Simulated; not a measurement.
# Al4O6, a composed functional: a self-consistent calculation at fixed positions

Program: an electronic-structure code (development build), plane waves with its own PAW datasets. The cell is strained, with displaced atoms. It was generated, and needn't be a real material.

## Input

Lengths are in Å, energies in eV and positions fractional. Keys for the starting density, mixing and convergence are left out.

```yaml
crystal:
  lattice:
    - [4.697159, -0.002481, 0.002437]
    - [-2.350728, 4.090923, 0.002586]
    - [0.003652, -2.722451, 4.294975]
  atoms:
    - { symbol: Al, position: [0.361884, 0.724119, 0.050734] }
    - { symbol: Al, position: [0.214588, 0.360952, 0.465535] }
    - { symbol: Al, position: [0.651991, 0.278077, 0.924728] }
    - { symbol: Al, position: [0.861637, 0.715448, 0.575418] }
    - { symbol: O, position: [0.526342, 0.43229, 0.702775] }
    - { symbol: O, position: [0.225154, 0.796487, 0.774167] }
    - { symbol: O, position: [0.983954, 0.235087, 0.790757] }
    - { symbol: O, position: [0.444293, 0.496755, 0.243819] }
    - { symbol: O, position: [0.791667, 0.169367, 0.248763] }
    - { symbol: O, position: [0.086174, 0.868013, 0.268428] }
kpoints:
  mp_grid: { grid: [5, 5, 4], shift: [0.5, 0.5, 0.5] }
magnetization:
  spin_polarized: false
scf:
  occupations: { method: fermi_dirac }
  lower_state_search: "off"
hamiltonian:
  pseudopotentials: { kind: paw }
  xc:
    exchange: { pbe: { weight: 1.0, kappa: 0.464, mu: 0.119 } }
    correlation: pbe
basis:
  ecutwfc: 420
```

## Result

- Free energy: -5444.4082 eV per cell, -544.4408 eV per atom (its zero depends on the PAW datasets)
- Energy extrapolated to zero smearing: -5444.4082 eV per cell
- Valence electrons: 48
- k-points at the start of the run: 50
- Spin: not polarised

Electrons near each atom are the smooth valence density's integral over a sphere (radii in Å: Al 1.40, O 0.95). The spheres may overlap, only waves up to 11 Å⁻¹ are summed, and the values aren't ionic charges.

| Atom | Electrons |
|---|---|
| Al 1 | 4.44 |
| Al 2 | 5.50 |
| Al 3 | 3.72 |
| Al 4 | 3.77 |
| O 5 | 5.97 |
| O 6 | 5.97 |
| O 7 | 5.92 |
| O 8 | 5.90 |
| O 9 | 5.84 |
| O 10 | 5.84 |

Long-wave Fourier components of the smooth valence density, as its integral over the cell times exp(-iG·r), in electrons:

| h k l | d, Å | Re | Im |
|---|---|---|---|
| 0 0 1 | 4.298 | 0.18 | -0.14 |
| 0 1 -1 | 3.896 | 0.19 | 2.98 |
| 1 -1 0 | 3.886 | 1.68 | 0.35 |
| 1 0 0 | 3.885 | 1.48 | -3.34 |
| 0 1 0 | 3.456 | -2.68 | -2.87 |
| 1 -1 1 | 3.445 | -2.64 | -0.17 |
| 1 0 -1 | 3.439 | -2.43 | -0.50 |
| 1 0 1 | 2.529 | 4.58 | -0.36 |
| 0 1 -2 | 2.529 | 1.30 | -1.55 |
| 1 -1 -1 | 2.528 | -2.26 | 4.08 |
| 1 -2 1 | 2.359 | -11.6 | 1.19 |
| 1 1 -1 | 2.357 | -6.77 | 1.32 |
| 2 -1 0 | 2.349 | -12.3 | 1.54 |
| 0 1 1 | 2.183 | 1.64 | -2.54 |

This state isn't known to be the ground state.
